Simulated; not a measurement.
# Pd2FTl, r2SCAN with spin-orbit coupling: a self-consistent calculation at fixed positions

Program: an electronic-structure code (development build), plane waves with its own PAW datasets. The cell is a known structure type with other elements put in, then strained and with its atoms displaced. It was generated, and needn't be a real material.

## Input

Lengths are in Å, energies in eV and positions fractional. Keys for the starting density, mixing and convergence are left out.

```yaml
crystal:
  lattice:
    - [1.81952, 3.222782, 0.017067]
    - [-1.823587, 3.22513, 0.007475]
    - [0.018194, -2.124428, 6.468422]
  atoms:
    - { symbol: Pd, position: [0.23237, 0.24549, 0.750244], spin: 1, spin_axis: [0.00267, -0.31203, 0.95007] }
    - { symbol: Pd, position: [0.763144, 0.736756, 0.269838], spin: -1, spin_axis: [0.00267, -0.31203, 0.95007] }
    - { symbol: F, position: [0.50453, 0.501685, 0.504116] }
    - { symbol: Tl, position: [0.998029, 0.010528, 0.997475] }
kpoints:
  mp_grid: { grid: [6, 6, 3], shift: [0.5, 0.0, 0.0] }
magnetization:
  noncollinear: true
  spin_orbit: true
scf:
  occupations: { method: fermi_dirac, width: 0.027 }
hamiltonian:
  pseudopotentials: { kind: paw_fr }
  xc: r2scan
basis:
  ecutwfc: 500
```

## Result

- Free energy: -26190.9041 eV per cell, -6547.7260 eV per atom (its zero depends on the PAW datasets)
- Energy extrapolated to zero smearing: -26190.9026 eV per cell
- Valence electrons: 56
- k-points at the start of the run: 108
- Spin: spinor wavefunctions, with every site's spin moment under 0.01 μB

Electrons near each atom are the smooth valence density's integral over a sphere (radii in Å: Pd 1.40, F 0.96, Tl 1.40). The spheres may overlap, only waves up to 11 Å⁻¹ are summed, and the values aren't ionic charges.

| Atom | Electrons |
|---|---|
| Pd 1 | 17.10 |
| Pd 2 | 17.02 |
| F 3 | 6.62 |
| Tl 4 | 11.46 |

Long-wave Fourier components of the smooth valence density, as its integral over the cell times exp(-iG·r), in electrons:

| h k l | d, Å | Re | Im |
|---|---|---|---|
| 0 0 1 | 6.476 | 2.47 | 0.47 |
| 0 0 2 | 3.238 | -11.2 | 3.04 |
| 1 1 -1 | 3.176 | 1.40 | -0.47 |
| 1 0 0 | 3.133 | 3.89 | 0.28 |
| 0 1 0 | 3.132 | 0.86 | -0.46 |
| 1 1 0 | 3.067 | -11.0 | -2.26 |
| 0 1 -1 | 3.017 | -10.8 | -3.27 |
| 1 0 -1 | 3.006 | -10.9 | -1.85 |
| 1 1 -2 | 2.677 | 31.9 | 3.69 |
| 1 0 1 | 2.665 | 31.9 | -1.14 |
| 0 1 1 | 2.656 | 32.1 | -0.64 |
| 1 1 1 | 2.490 | 2.98 | 0.13 |
| 0 1 -2 | 2.459 | 3.22 | -0.24 |
| 1 0 -2 | 2.446 | 0.85 | -0.18 |

This state isn't known to be the ground state.
